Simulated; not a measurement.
# Co2Ge2CeYb, a composed functional: a self-consistent calculation at fixed positions

Program: an electronic-structure code (development build), plane waves with its own PAW datasets. The cell is a crystal's, with a point defect. It was generated, and needn't be a real material.

## Input

Lengths are in Å, energies in eV and positions fractional. Keys for the starting density, mixing and convergence are left out.

```yaml
crystal:
  lattice:
    - [4.036036, -0.00626, 0.010425]
    - [-0.00626, 3.985544, -0.015051]
    - [0.017162, -0.024778, 6.621953]
  atoms:
    - { symbol: Co, position: [0.017638, 0.035666, 0.984526] }
    - { symbol: Co, position: [0.472506, 0.497185, 0.032957] }
    - { symbol: Ge, position: [0.060059, 0.527354, 0.82695] }
    - { symbol: Ge, position: [0.541175, 0.051889, 0.194246] }
    - { symbol: Ce, position: [0.003883, 0.503025, 0.319159] }
    - { symbol: Yb, position: [0.501458, 0.950089, 0.682387] }
kpoints:
  mp_grid: { grid: [5, 5, 3], shift: [0.5, 0.5, 0.0] }
magnetization:
  spin_polarized: false
scf:
  occupations: { method: fermi_dirac }
  lower_state_search: standard
hamiltonian:
  pseudopotentials: { kind: paw }
  xc: { exchange: r2scan, correlation: pbe }
basis:
  ecutwfc: 500
```

## Result

- Free energy: -39260.5938 eV per cell, -6543.4323 eV per atom (its zero depends on the PAW datasets)
- Energy extrapolated to zero smearing: -39260.4478 eV per cell
- Valence electrons: 98
- k-points at the start of the run: 38
- Spin: not polarised

Electrons near each atom are the smooth valence density's integral over a sphere (radii in Å: Co 1.39, Ge 1.40, Ce 1.40, Yb 1.40). The spheres may overlap, only waves up to 11 Å⁻¹ are summed, and the values aren't ionic charges.

| Atom | Electrons |
|---|---|
| Co 1 | 17.10 |
| Co 2 | 17.35 |
| Ge 3 | 13.60 |
| Ge 4 | 13.61 |
| Ce 5 | 9.48 |
| Yb 6 | 22.11 |

Long-wave Fourier components of the smooth valence density, as its integral over the cell times exp(-iG·r), in electrons:

| h k l | d, Å | Re | Im |
|---|---|---|---|
| 0 0 1 | 6.622 | 28.8 | 8.72 |
| 1 0 0 | 4.036 | -12.5 | -5.34 |
| 0 1 0 | 3.985 | 10.5 | 0.85 |
| 1 0 1 | 3.454 | 11.7 | -3.70 |
| 1 0 -1 | 3.438 | 0.97 | -5.66 |
| 0 1 -1 | 3.426 | 3.32 | -11.9 |
| 0 1 1 | 3.403 | -15.5 | 0.17 |
| 0 0 2 | 3.311 | -3.77 | -9.99 |
| 1 -1 0 | 2.840 | -13.4 | 9.67 |
| 1 1 0 | 2.832 | -11.3 | 3.91 |
| 1 -1 1 | 2.619 | 17.0 | -8.75 |
| 1 1 -1 | 2.605 | 18.0 | 15.0 |
| 1 1 1 | 2.602 | 29.1 | -7.06 |
| 1 -1 -1 | 2.602 | 29.3 | 12.3 |

This state isn't known to be the ground state.
